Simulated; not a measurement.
# Pt2Ni2Al8, PBE: a self-consistent calculation at fixed positions

Program: an electronic-structure code (development build), plane waves with its own PAW datasets. The cell is a known structure type with other elements put in, then strained and with its atoms displaced. It was generated, and needn't be a real material.

## Input

Lengths are in Å, energies in eV and positions fractional. Keys for the starting density, mixing and convergence are left out.

```yaml
crystal:
  lattice:
    - [3.983539, 0.048037, -0.012357]
    - [1.900372, -7.250619, 0.028488]
    - [0.019947, 0.029412, -6.387266]
  atoms:
    - { symbol: Pt, position: [0.367646, 0.240085, 0.766937] }
    - { symbol: Pt, position: [0.562079, 0.784788, 0.260375] }
    - { symbol: Ni, position: [0.712126, 0.544334, 0.748779] }
    - { symbol: Ni, position: [0.278774, 0.464331, 0.258361] }
    - { symbol: Al, position: [0.208895, 0.601156, 0.939719] }
    - { symbol: Al, position: [0.810552, 0.388133, 0.43974] }
    - { symbol: Al, position: [0.813482, 0.383846, 0.062621] }
    - { symbol: Al, position: [0.215047, 0.62046, 0.524114] }
    - { symbol: Al, position: [0.570902, 0.866801, 0.749059] }
    - { symbol: Al, position: [0.365198, 0.161086, 0.263471] }
    - { symbol: Al, position: [0.010292, 0.003421, 0.011884] }
    - { symbol: Al, position: [0.9917, 0.998042, 0.497184] }
kpoints:
  mp_grid: { grid: [5, 3, 3], shift: [0.5, 0.0, 0.0] }
magnetization:
  spin_polarized: false
scf:
  occupations: { method: fermi_dirac }
  lower_state_search: "off"
hamiltonian:
  pseudopotentials: { kind: paw }
  xc: pbe
basis:
  ecutwfc: 420
```

## Result

- Free energy: -41027.4265 eV per cell, -3418.9522 eV per atom (its zero depends on the PAW datasets)
- Energy extrapolated to zero smearing: -41027.3517 eV per cell
- Valence electrons: 96
- k-points at the start of the run: 23
- Spin: not polarised

Electrons near each atom are the smooth valence density's integral over a sphere (radii in Å: Pt 1.40, Ni 1.38, Al 1.40). The spheres may overlap, only waves up to 11 Å⁻¹ are summed, and the values aren't ionic charges.

| Atom | Electrons |
|---|---|
| Pt 1 | 16.80 |
| Pt 2 | 16.85 |
| Ni 3 | 18.16 |
| Ni 4 | 18.44 |
| Al 5 | 2.44 |
| Al 6 | 2.55 |
| Al 7 | 2.49 |
| Al 8 | 2.70 |
| Al 9 | 2.15 |
| Al 10 | 2.33 |
| Al 11 | 2.03 |
| Al 12 | 2.07 |

Long-wave Fourier components of the smooth valence density, as its integral over the cell times exp(-iG·r), in electrons:

| h k l | d, Å | Re | Im |
|---|---|---|---|
| 0 1 0 | 7.273 | -28.2 | 0.19 |
| 0 0 1 | 6.387 | -0.71 | -0.72 |
| 0 1 -1 | 4.821 | -16.3 | -0.81 |
| 0 1 1 | 4.777 | 17.7 | -4.21 |
| 1 0 0 | 3.865 | -25.5 | -5.42 |
| 1 1 0 | 3.817 | -17.2 | -2.98 |
| 0 2 0 | 3.636 | 3.86 | 2.50 |
| 1 0 1 | 3.319 | -14.7 | 1.22 |
| 1 0 -1 | 3.295 | 14.8 | -2.34 |
| 1 1 1 | 3.282 | 10.4 | -1.75 |
| 1 1 -1 | 3.272 | -11.5 | 3.05 |
| 0 0 2 | 3.193 | -48.8 | 5.53 |
| 0 2 -1 | 3.173 | -20.7 | 0.85 |
| 0 2 1 | 3.148 | 18.3 | -2.22 |

This state isn't known to be the ground state.
